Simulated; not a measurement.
# UAl3, r2SCAN: a self-consistent calculation at fixed positions

Program: an electronic-structure code (development build), plane waves with its own PAW datasets. The cell matches entry 1540344 of the Crystallography Open Database, at 1.000 times its volume per atom.

## Input

Lengths are in Å, energies in eV and positions fractional. Keys for the starting density, mixing and convergence are left out.

```yaml
crystal:
  lattice:
    - [4.253185, 0.0, 0.0]
    - [0.0, 4.253185, 0.0]
    - [0.0, 0.0, 4.253185]
  atoms:
    - { symbol: U, position: [0.0, 0.0, 0.0] }
    - { symbol: Al, position: [0.0, 0.5, 0.5] }
    - { symbol: Al, position: [0.5, 0.0, 0.5] }
    - { symbol: Al, position: [0.5, 0.5, 0.0] }
kpoints:
  mp_grid: { grid: [4, 4, 4], shift: [0.0, 0.0, 0.0] }
magnetization:
  spin_polarized: false
scf:
  occupations: { method: fermi_dirac }
  lower_state_search: "off"
hamiltonian:
  pseudopotentials: { kind: paw }
  xc: r2scan
basis:
  ecutwfc: 500
```

## Result

- Free energy: -15720.7701 eV per cell, -3930.1925 eV per atom (its zero depends on the PAW datasets)
- Energy extrapolated to zero smearing: -15720.6779 eV per cell
- Valence electrons: 23
- k-points at the start of the run: 10
- Spin: not polarised

Electrons near each atom are the smooth valence density's integral over a sphere (radii in Å: U 1.40, Al 1.40). The spheres may overlap, only waves up to 11 Å⁻¹ are summed, and the values aren't ionic charges.

| Atom | Electrons |
|---|---|
| U 1 | 10.94 |
| Al 2 | 2.14 |
| Al 3 | 2.14 |
| Al 4 | 2.14 |

Long-wave Fourier components of the smooth valence density, as the integral over the cell of the density times exp(-iG·r), in electrons:

| h k l | d, Å | Re | Im |
|---|---|---|---|
| 0 0 1 | 4.253 | 7.19 | 0.00 |
| 0 1 0 | 4.253 | 7.19 | 0.00 |
| 1 0 0 | 4.253 | 7.19 | 0.00 |
| 0 1 1 | 3.007 | 4.77 | 0.00 |
| 0 1 -1 | 3.007 | 4.77 | 0.00 |
| 1 0 1 | 3.007 | 4.77 | 0.00 |
| 1 0 -1 | 3.007 | 4.77 | 0.00 |
| 1 1 0 | 3.007 | 4.77 | 0.00 |
| 1 -1 0 | 3.007 | 4.77 | 0.00 |
| 1 1 1 | 2.456 | 3.72 | 0.00 |
| 1 1 -1 | 2.456 | 3.72 | 0.00 |
| 1 -1 1 | 2.456 | 3.72 | 0.00 |
| 1 -1 -1 | 2.456 | 3.72 | 0.00 |
| 0 0 2 | 2.127 | 2.08 | 0.00 |

This state isn't known to be the ground state.
